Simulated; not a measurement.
# CsCl2O8, r2SCAN: a self-consistent calculation at fixed positions

Program: an electronic-structure code (development build), plane waves with its own PAW datasets. The cell is a crystal's, with a point defect. It was generated, and needn't be a real material.

## Input

Lengths are in Å, energies in eV and positions fractional. Keys for the starting density, mixing and convergence are left out.

```yaml
crystal:
  lattice:
    - [-3.830094, -0.091177, 3.844608]
    - [3.833991, 0.018946, 3.848505]
    - [0.110123, 7.783686, -0.072231]
  atoms:
    - { symbol: Cs, position: [0.51129, 0.479672, 0.027684] }
    - { symbol: Cl, position: [0.003859, 0.99573, 0.007841] }
    - { symbol: Cl, position: [0.501106, 0.530064, 0.484661] }
    - { symbol: O, position: [0.981071, 0.284405, 0.123548] }
    - { symbol: O, position: [0.496766, 0.795208, 0.612505] }
    - { symbol: O, position: [0.257298, 0.49865, 0.377145] }
    - { symbol: O, position: [0.73243, 0.004082, 0.8844] }
    - { symbol: O, position: [0.28536, 0.999006, 0.895027] }
    - { symbol: O, position: [0.757039, 0.482915, 0.400729] }
    - { symbol: O, position: [0.954684, 0.745436, 0.118157] }
    - { symbol: O, position: [0.475729, 0.260837, 0.634111] }
kpoints:
  mp_grid: { grid: [4, 4, 3], shift: [0.5, 0.5, 0.5] }
magnetization:
  spin_polarized: false
scf:
  occupations: { method: fermi_dirac }
  lower_state_search: "off"
hamiltonian:
  pseudopotentials: { kind: paw }
  xc: r2scan
basis:
  ecutwfc: 500
```

## Result

- Free energy: -12374.6889 eV per cell, -1124.9717 eV per atom (its zero depends on the PAW datasets)
- Energy extrapolated to zero smearing: -12374.5752 eV per cell
- Valence electrons: 71
- k-points at the start of the run: 24
- Spin: not polarised

Electrons near each atom are the smooth valence density's integral over a sphere (radii in Å: Cs 1.40, Cl 1.28, O 0.95). The spheres may overlap, only waves up to 11 Å⁻¹ are summed, and the values aren't ionic charges.

| Atom | Electrons |
|---|---|
| Cs 1 | 6.72 |
| Cl 2 | 7.08 |
| Cl 3 | 7.72 |
| O 4 | 5.41 |
| O 5 | 5.39 |
| O 6 | 5.66 |
| O 7 | 5.46 |
| O 8 | 5.40 |
| O 9 | 5.63 |
| O 10 | 5.57 |
| O 11 | 5.31 |

Long-wave Fourier components of the smooth valence density, as its integral over the cell times exp(-iG·r), in electrons:

| h k l | d, Å | Re | Im |
|---|---|---|---|
| 0 0 1 | 7.780 | 7.46 | -2.02 |
| 0 1 0 | 5.432 | -6.09 | -0.54 |
| 1 0 0 | 5.425 | -8.02 | 1.70 |
| 1 0 -1 | 4.521 | 16.2 | 15.9 |
| 0 1 1 | 4.469 | 18.3 | 14.8 |
| 0 1 -1 | 4.439 | 17.8 | -17.1 |
| 1 0 1 | 4.382 | 18.4 | -12.4 |
| 0 0 2 | 3.890 | 16.8 | -1.57 |
| 1 1 0 | 3.846 | 7.98 | -0.42 |
| 1 -1 0 | 3.831 | 9.50 | -0.35 |
| 1 -1 -1 | 3.476 | 2.32 | 0.06 |
| 1 1 -1 | 3.474 | 2.76 | 3.68 |
| 1 1 1 | 3.422 | 1.60 | -0.60 |
| 1 -1 1 | 3.399 | 3.65 | -3.59 |

This state isn't known to be the ground state.
